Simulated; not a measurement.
# Ir4Lu4Si4, PBE: a self-consistent calculation at fixed positions

Program: an electronic-structure code (development build), plane waves with its own PAW datasets. The cell is strained, with displaced atoms. It was generated, and needn't be a real material.

## Input

Lengths are in Å, energies in eV and positions fractional. Keys for the starting density, mixing and convergence are left out.

```yaml
crystal:
  lattice:
    - [6.626143, 0.075912, -0.035926]
    - [0.047205, 4.105698, -0.113431]
    - [-0.040179, -0.204006, 7.428472]
  atoms:
    - { symbol: Ir, position: [0.3266, 0.254977, 0.435978] }
    - { symbol: Ir, position: [0.205849, 0.72924, 0.93687] }
    - { symbol: Ir, position: [0.830754, 0.226564, 0.073377] }
    - { symbol: Ir, position: [0.654402, 0.744379, 0.540705] }
    - { symbol: Lu, position: [0.955685, 0.200751, 0.706473] }
    - { symbol: Lu, position: [0.546542, 0.653059, 0.188918] }
    - { symbol: Lu, position: [0.485229, 0.214376, 0.808216] }
    - { symbol: Lu, position: [0.02679, 0.817158, 0.328931] }
    - { symbol: Si, position: [0.225297, 0.250279, 0.112546] }
    - { symbol: Si, position: [0.288238, 0.754133, 0.661893] }
    - { symbol: Si, position: [0.723694, 0.253757, 0.399381] }
    - { symbol: Si, position: [0.792961, 0.692055, 0.874327] }
kpoints:
  mp_grid: { grid: [3, 5, 3], shift: [0.0, 0.5, 0.0] }
magnetization:
  spin_polarized: false
scf:
  occupations: { method: fermi_dirac }
  lower_state_search: "off"
hamiltonian:
  pseudopotentials: { kind: paw }
  xc: pbe
basis:
  ecutwfc: 420
```

## Result

- Free energy: -109223.1951 eV per cell, -9101.9329 eV per atom (its zero depends on the PAW datasets)
- Energy extrapolated to zero smearing: -109223.0925 eV per cell
- Valence electrons: 184
- k-points at the start of the run: 23
- Spin: not polarised

Electrons near each atom are the smooth valence density's integral over a sphere (radii in Å: Ir 1.40, Lu 1.40, Si 1.40). The spheres may overlap, only waves up to 11 Å⁻¹ are summed, and the values aren't ionic charges.

| Atom | Electrons |
|---|---|
| Ir 1 | 16.04 |
| Ir 2 | 16.37 |
| Ir 3 | 16.17 |
| Ir 4 | 16.28 |
| Lu 5 | 23.17 |
| Lu 6 | 23.24 |
| Lu 7 | 23.20 |
| Lu 8 | 23.08 |
| Si 9 | 3.81 |
| Si 10 | 4.14 |
| Si 11 | 4.08 |
| Si 12 | 3.70 |

Long-wave Fourier components of the smooth valence density, as its integral over the cell times exp(-iG·r), in electrons:

| h k l | d, Å | Re | Im |
|---|---|---|---|
| 0 0 1 | 7.420 | -0.98 | 0.04 |
| 1 0 0 | 6.625 | -4.17 | 4.60 |
| 1 0 -1 | 4.966 | -8.24 | 0.29 |
| 1 0 1 | 4.918 | -4.58 | -1.04 |
| 0 1 0 | 4.100 | 5.88 | -4.05 |
| 0 0 2 | 3.710 | -20.9 | 7.56 |
| 0 1 -1 | 3.675 | -50.1 | -15.2 |
| 1 1 0 | 3.522 | 22.9 | -1.41 |
| 0 1 1 | 3.508 | 35.0 | 6.96 |
| 1 -1 0 | 3.452 | 16.7 | -0.54 |
| 2 0 0 | 3.312 | 35.0 | -0.19 |
| 1 0 -2 | 3.251 | -33.1 | -8.14 |
| 1 1 -1 | 3.248 | 27.6 | 6.92 |
| 1 0 2 | 3.223 | 28.7 | -1.28 |

This state isn't known to be the ground state.
